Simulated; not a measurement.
# Pd4As4Se4, PBE: a self-consistent calculation at fixed positions

Program: an electronic-structure code (development build), plane waves with its own PAW datasets. The cell is a known structure type with other elements put in, at an estimated volume. It was generated, and needn't be a real material.

## Input

Lengths are in Å, energies in eV and positions fractional. Keys for the starting density, mixing and convergence are left out.

```yaml
crystal:
  lattice:
    - [6.03005, 0.0, 0.0]
    - [0.0, 6.03005, 0.0]
    - [0.0, 0.0, 6.03005]
  atoms:
    - { symbol: Pd, position: [0.2539, 0.7461, 0.2461] }
    - { symbol: Pd, position: [0.2461, 0.2539, 0.7461] }
    - { symbol: Pd, position: [0.7539, 0.7539, 0.7539] }
    - { symbol: Pd, position: [0.7461, 0.2461, 0.2539] }
    - { symbol: As, position: [0.12677, 0.12677, 0.12677] }
    - { symbol: As, position: [0.37323, 0.87323, 0.62677] }
    - { symbol: As, position: [0.62677, 0.37323, 0.87323] }
    - { symbol: As, position: [0.87323, 0.62677, 0.37323] }
    - { symbol: Se, position: [0.63232, 0.86768, 0.13232] }
    - { symbol: Se, position: [0.86768, 0.13232, 0.63232] }
    - { symbol: Se, position: [0.13232, 0.63232, 0.86768] }
    - { symbol: Se, position: [0.36768, 0.36768, 0.36768] }
kpoints:
  mp_grid: { grid: [3, 3, 3], shift: [0.0, 0.0, 0.0] }
magnetization:
  spin_polarized: false
scf:
  occupations: { method: tetrahedron }
  lower_state_search: "off"
hamiltonian:
  pseudopotentials: { kind: paw }
  xc: pbe
basis:
  ecutwfc: 420
```

## Result

- Free energy: -69195.7628 eV per cell, -5766.3136 eV per atom (its zero depends on the PAW datasets)
- Valence electrons: 196
- k-points at the start of the run: 4
- Spin: not polarised

Electrons near each atom are the smooth valence density's integral over a sphere (radii in Å: Pd 1.40, As 1.40, Se 1.40). The spheres may overlap, only waves up to 11 Å⁻¹ are summed, and the values aren't ionic charges.

| Atom | Electrons |
|---|---|
| Pd 1 | 17.57 |
| Pd 2 | 17.57 |
| Pd 3 | 17.57 |
| Pd 4 | 17.57 |
| As 5 | 14.04 |
| As 6 | 14.04 |
| As 7 | 14.04 |
| As 8 | 14.04 |
| Se 9 | 15.17 |
| Se 10 | 15.17 |
| Se 11 | 15.17 |
| Se 12 | 15.17 |

Long-wave Fourier components of the smooth valence density, as its integral over the cell times exp(-iG·r), in electrons:

| h k l | d, Å | Re | Im |
|---|---|---|---|
| 0 1 1 | 4.264 | 0.00 | 3.14 |
| 0 1 -1 | 4.264 | 0.00 | 3.14 |
| 1 0 1 | 4.264 | 0.00 | 3.14 |
| 1 0 -1 | 4.264 | 0.00 | -3.14 |
| 1 1 0 | 4.264 | 0.00 | 3.14 |
| 1 -1 0 | 4.264 | 0.00 | 3.14 |
| 1 1 1 | 3.482 | 0.45 | -16.6 |
| 1 1 -1 | 3.482 | 0.45 | 16.6 |
| 1 -1 1 | 3.482 | 0.45 | 16.6 |
| 1 -1 -1 | 3.482 | 0.45 | -16.6 |
| 0 0 2 | 3.015 | -51.5 | 0.00 |
| 0 2 0 | 3.015 | -51.5 | 0.00 |
| 2 0 0 | 3.015 | -51.5 | 0.00 |
| 0 1 2 | 2.697 | 0.00 | -52.9 |

This state isn't known to be the ground state.
